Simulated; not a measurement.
# Si3O6, a composed functional: a self-consistent calculation at fixed positions

Program: an electronic-structure code (development build), plane waves with its own PAW datasets. The cell matches entry 9005030 of the Crystallography Open Database, at 0.997 times its volume per atom.

## Input

Lengths are in Å, energies in eV and positions fractional. Keys for the starting density, mixing and convergence are left out.

```yaml
crystal:
  lattice:
    - [4.99231667, 0.0, 0.0]
    - [-2.49615833, 4.32347091, 0.0]
    - [0.0, 0.0, 5.45176725]
  atoms:
    - { symbol: Si, position: [0.5, 0.0, 0.0] }
    - { symbol: Si, position: [0.5, 0.5, 0.33333] }
    - { symbol: Si, position: [0.0, 0.5, 0.66667] }
    - { symbol: O, position: [0.4149, 0.20745, 0.16667] }
    - { symbol: O, position: [0.20745, 0.4149, 0.5] }
    - { symbol: O, position: [0.79255, 0.20745, 0.83334] }
    - { symbol: O, position: [0.5851, 0.79255, 0.16667] }
    - { symbol: O, position: [0.79255, 0.5851, 0.5] }
    - { symbol: O, position: [0.20745, 0.79255, 0.83334] }
kpoints:
  mp_grid: { grid: [4, 4, 4], shift: [0.0, 0.0, 0.5] }
magnetization:
  spin_polarized: false
scf:
  occupations: { method: gaussian, width: 0.0517 }
  lower_state_search: "off"
hamiltonian:
  pseudopotentials: { kind: paw }
  xc: { exchange: { rpbe: 0.23, rpw86: 0.77 }, correlation: pbesol }
basis:
  ecutwfc: 420
```

## Result

- Free energy: -5395.3699 eV per cell, -599.4855 eV per atom (its zero depends on the PAW datasets)
- Energy extrapolated to zero smearing: -5395.3699 eV per cell
- Valence electrons: 48
- k-points at the start of the run: 8
- Spin: not polarised

Electrons near each atom are the smooth valence density's integral over a sphere (radii in Å: Si 1.40, O 0.95). The spheres may overlap, only waves up to 11 Å⁻¹ are summed, and the values aren't ionic charges.

| Atom | Electrons |
|---|---|
| Si 1 | 7.88 |
| Si 2 | 7.88 |
| Si 3 | 7.88 |
| O 4 | 6.05 |
| O 5 | 6.05 |
| O 6 | 6.05 |
| O 7 | 6.05 |
| O 8 | 6.05 |
| O 9 | 6.05 |

Long-wave Fourier components of the smooth valence density, as its integral over the cell times exp(-iG·r), in electrons:

| h k l | d, Å | Re | Im |
|---|---|---|---|
| 0 1 0 | 4.324 | -5.30 | 0.00 |
| 1 0 0 | 4.324 | -5.30 | 0.00 |
| 1 -1 0 | 4.324 | -5.30 | 0.00 |
| 0 1 1 | 3.388 | 13.4 | 0.00 |
| 0 1 -1 | 3.388 | 13.4 | 0.00 |
| 1 0 1 | 3.388 | -6.69 | 11.6 |
| 1 0 -1 | 3.388 | -6.69 | -11.6 |
| 1 -1 1 | 3.388 | -6.69 | -11.6 |
| 1 -1 -1 | 3.388 | -6.69 | 11.6 |
| 1 1 0 | 2.496 | -3.80 | 0.00 |
| 1 -2 0 | 2.496 | -3.80 | 0.00 |
| 2 -1 0 | 2.496 | -3.80 | 0.00 |
| 0 1 2 | 2.306 | -7.77 | 0.00 |
| 0 1 -2 | 2.306 | -7.77 | 0.00 |

This state isn't known to be the ground state.
